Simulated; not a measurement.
# Co2H6, r2SCAN: a self-consistent calculation at fixed positions

Program: an electronic-structure code (development build), plane waves with its own PAW datasets. The cell is a known structure type with other elements put in, at an estimated volume. It was generated, and needn't be a real material.

## Input

Lengths are in Å, energies in eV and positions fractional. Keys for the starting density, mixing and convergence are left out.

```yaml
crystal:
  lattice:
    - [2.169926, 3.758421, 0.0]
    - [-2.169926, 3.758421, 0.0]
    - [0.0, -2.505614, 3.844152]
  atoms:
    - { symbol: Co, position: [0.0, 0.0, 0.0], spin: 3.0 }
    - { symbol: Co, position: [0.5, 0.5, 0.5], spin: -3.0 }
    - { symbol: H, position: [0.878, 0.622, 0.75] }
    - { symbol: H, position: [0.25, 0.878, 0.75] }
    - { symbol: H, position: [0.622, 0.25, 0.75] }
    - { symbol: H, position: [0.122, 0.378, 0.25] }
    - { symbol: H, position: [0.75, 0.122, 0.25] }
    - { symbol: H, position: [0.378, 0.75, 0.25] }
kpoints:
  mp_grid: { grid: [5, 5, 5], shift: [0.0, 0.0, 0.5] }
magnetization:
  spin_polarized: true
scf:
  occupations: { method: fermi_dirac, width: 0.0242 }
hamiltonian:
  pseudopotentials: { kind: paw }
  xc: r2scan
total_charge: -2
basis:
  ecutwfc: 500
```

## Result

- Free energy: -10345.6034 eV per cell, -1293.2004 eV per atom (its zero depends on the PAW datasets)
- Energy extrapolated to zero smearing: -10345.6026 eV per cell
- Valence electrons: 42
- k-points at the start of the run: 23
- Spin: collinear
- Total spin moment of the cell: about -2.0 μB

Electrons near each atom are the smooth valence density's integral over a sphere (radii in Å: Co 1.39, H 0.66). The spheres may overlap, only waves up to 11 Å⁻¹ are summed, and the values aren't ionic charges. The spin moments are the program's own, from other spheres that don't overlap.

| Atom | Electrons | Spin moment, μB |
|---|---|---|
| Co 1 | 17.25 | -0.91 |
| Co 2 | 17.25 | -0.91 |
| H 3 | 0.74 | 0.02 |
| H 4 | 0.74 | 0.02 |
| H 5 | 0.74 | 0.02 |
| H 6 | 0.74 | 0.02 |
| H 7 | 0.74 | 0.02 |
| H 8 | 0.74 | 0.02 |

Long-wave Fourier components of the smooth valence density, as its integral over the cell times exp(-iG·r), in electrons:

| h k l | d, Å | Re | Im |
|---|---|---|---|
| 0 1 -1 | 3.149 | 26.4 | 0.00 |
| 1 0 -1 | 3.149 | 26.4 | 0.00 |
| 1 1 0 | 3.149 | 26.4 | 0.00 |
| 1 1 -2 | 2.288 | 20.9 | 0.00 |
| 0 1 1 | 2.288 | 20.9 | 0.00 |
| 1 0 1 | 2.288 | 20.9 | 0.00 |
| 1 -1 0 | 2.170 | 19.0 | 0.00 |
| 1 2 -1 | 2.170 | 19.0 | 0.00 |
| 2 1 -1 | 2.170 | 19.0 | 0.00 |
| 0 0 2 | 1.922 | 16.0 | 0.00 |
| 1 2 -2 | 1.890 | -2.05 | 0.00 |
| 1 -1 1 | 1.890 | 2.05 | 0.00 |
| 1 -1 -1 | 1.890 | -2.05 | 0.00 |
| 2 1 -2 | 1.890 | 2.05 | 0.00 |

This state isn't known to be the ground state.
